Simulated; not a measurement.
# P2Ni2Y, r2SCAN: a self-consistent calculation at fixed positions

Program: an electronic-structure code (development build), plane waves with its own PAW datasets. The cell is strained, with displaced atoms. It was generated, and needn't be a real material.

## Input

Lengths are in Å, energies in eV and positions fractional. Keys for the starting density, mixing and convergence are left out.

```yaml
crystal:
  lattice:
    - [-0.01464, 3.890282, -0.017532]
    - [3.947749, -0.01464, 0.007063]
    - [1.958014, 1.95902, -4.709973]
  atoms:
    - { symbol: P, position: [0.37501, 0.375805, 0.246647] }
    - { symbol: P, position: [0.62281, 0.6241, 0.760342] }
    - { symbol: Ni, position: [0.733738, 0.250093, 0.50107] }
    - { symbol: Ni, position: [0.252943, 0.75323, 0.493631] }
    - { symbol: "Y", position: [0.99516, 0.988327, 0.007882] }
kpoints:
  mp_grid: { grid: [5, 5, 4], shift: [0.0, 0.0, 0.5] }
magnetization:
  spin_polarized: false
scf:
  occupations: { method: fermi_dirac }
  lower_state_search: "off"
hamiltonian:
  pseudopotentials: { kind: paw }
  xc: r2scan
basis:
  ecutwfc: 500
```

## Result

- Free energy: -17074.0262 eV per cell, -3414.8052 eV per atom (its zero depends on the PAW datasets)
- Energy extrapolated to zero smearing: -17074.0009 eV per cell
- Valence electrons: 57
- k-points at the start of the run: 50
- Spin: not polarised

Electrons near each atom are the smooth valence density's integral over a sphere (radii in Å: P 1.39, Ni 1.38, Y 1.40). The spheres may overlap, only waves up to 11 Å⁻¹ are summed, and the values aren't ionic charges.

| Atom | Electrons |
|---|---|
| P 1 | 5.03 |
| P 2 | 4.96 |
| Ni 3 | 18.11 |
| Ni 4 | 18.11 |
| Y 5 | 8.91 |

Long-wave Fourier components of the smooth valence density, as the integral over the cell of the density times exp(-iG·r), in electrons:

| h k l | d, Å | Re | Im |
|---|---|---|---|
| 0 0 1 | 4.705 | -23.8 | -0.93 |
| 0 1 0 | 3.645 | 3.12 | 0.48 |
| 0 1 1 | 3.636 | 3.13 | 0.24 |
| 1 0 1 | 3.606 | 3.82 | -0.01 |
| 1 0 0 | 3.584 | 1.04 | 0.10 |
| 1 -1 0 | 2.781 | -18.6 | -1.57 |
| 1 1 1 | 2.761 | -18.6 | -1.06 |
| 0 1 -1 | 2.460 | 4.54 | 0.55 |
| 1 0 2 | 2.452 | 4.96 | -0.35 |
| 0 1 2 | 2.451 | 4.39 | -0.18 |
| 1 0 -1 | 2.431 | 7.26 | 0.41 |
| 1 -1 1 | 2.404 | 28.0 | 1.32 |
| 1 1 2 | 2.385 | 27.9 | 1.58 |
| 1 -1 -1 | 2.385 | 27.8 | 0.88 |

This state isn't known to be the ground state. Spin polarisation was switched off, and a magnetic state may lie much lower.
